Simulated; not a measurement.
# LiPt2, a composed functional: a self-consistent calculation at fixed positions

Program: an electronic-structure code (development build), plane waves with its own PAW datasets. The system is an isolated atom, molecule or cluster in a periodic box.

## Input

Lengths are in Å, energies in eV and positions fractional. Keys for the starting density, mixing and convergence are left out.

```yaml
crystal:
  lattice:
    - [10.884819, 0.0, 0.0]
    - [0.0, 9.854344, 0.0]
    - [0.0, 0.0, 11.897906]
  atoms:
    - { symbol: Li, position: [0.590812664, 0.547517199, 0.469789464], spin: 0.3333 }
    - { symbol: Pt, position: [0.507148719, 0.452482801, 0.629632054], spin: 0.3333 }
    - { symbol: Pt, position: [0.409187336, 0.509606953, 0.370367946], spin: 0.3333 }
kpoints:
  mp_grid: { grid: [1, 1, 1], shift: [0.0, 0.0, 0.0] }
magnetization:
  spin_polarized: true
scf:
  occupations: { method: fermi_dirac }
hamiltonian:
  pseudopotentials: { kind: paw }
  xc: { exchange: r2scan, correlation: pbe }
basis:
  ecutwfc: 500
```

## Result

- Free energy: -25266.1595 eV per cell, -8422.0532 eV per atom (its zero depends on the PAW datasets)
- Energy extrapolated to zero smearing: -25266.1501 eV per cell
- Valence electrons: 39
- k-points at the start of the run: 1
- Spin: collinear
- Total spin moment of the cell: about 3.0 μB

Electrons near each atom are the smooth valence density's integral over a sphere (radii in Å: Li 1.40, Pt 1.40). The spheres may overlap, only waves up to 11 Å⁻¹ are summed, and the values aren't ionic charges. The spin moments are the program's own, from other spheres that don't overlap.

| Atom | Electrons | Spin moment, μB |
|---|---|---|
| Li 1 | 2.92 | -0.01 |
| Pt 2 | 16.59 | 0.87 |
| Pt 3 | 16.59 | 0.89 |

Long-wave Fourier components of the smooth valence density, as its integral over the cell times exp(-iG·r), in electrons:

| h k l | d, Å | Re | Im |
|---|---|---|---|
| 0 0 1 | 11.898 | -26.6 | -0.47 |
| 1 0 0 | 10.885 | -34.2 | -7.22 |
| 0 1 0 | 9.854 | -36.2 | -3.29 |
| 1 0 1 | 8.031 | 16.4 | 2.97 |
| 1 0 -1 | 8.031 | 30.2 | 5.90 |
| 0 1 1 | 7.589 | 29.1 | 2.94 |
| 0 1 -1 | 7.589 | 20.3 | 1.07 |
| 1 1 0 | 7.305 | 32.1 | 10.2 |
| 1 -1 0 | 7.305 | 31.3 | 3.54 |
| 1 1 1 | 6.226 | -19.4 | -5.57 |
| 1 1 -1 | 6.226 | -24.2 | -7.06 |
| 1 -1 1 | 6.226 | -10.8 | -1.07 |
| 1 -1 -1 | 6.226 | -32.2 | -3.27 |
| 0 0 2 | 5.949 | 0.46 | 0.77 |

This state isn't known to be the ground state.
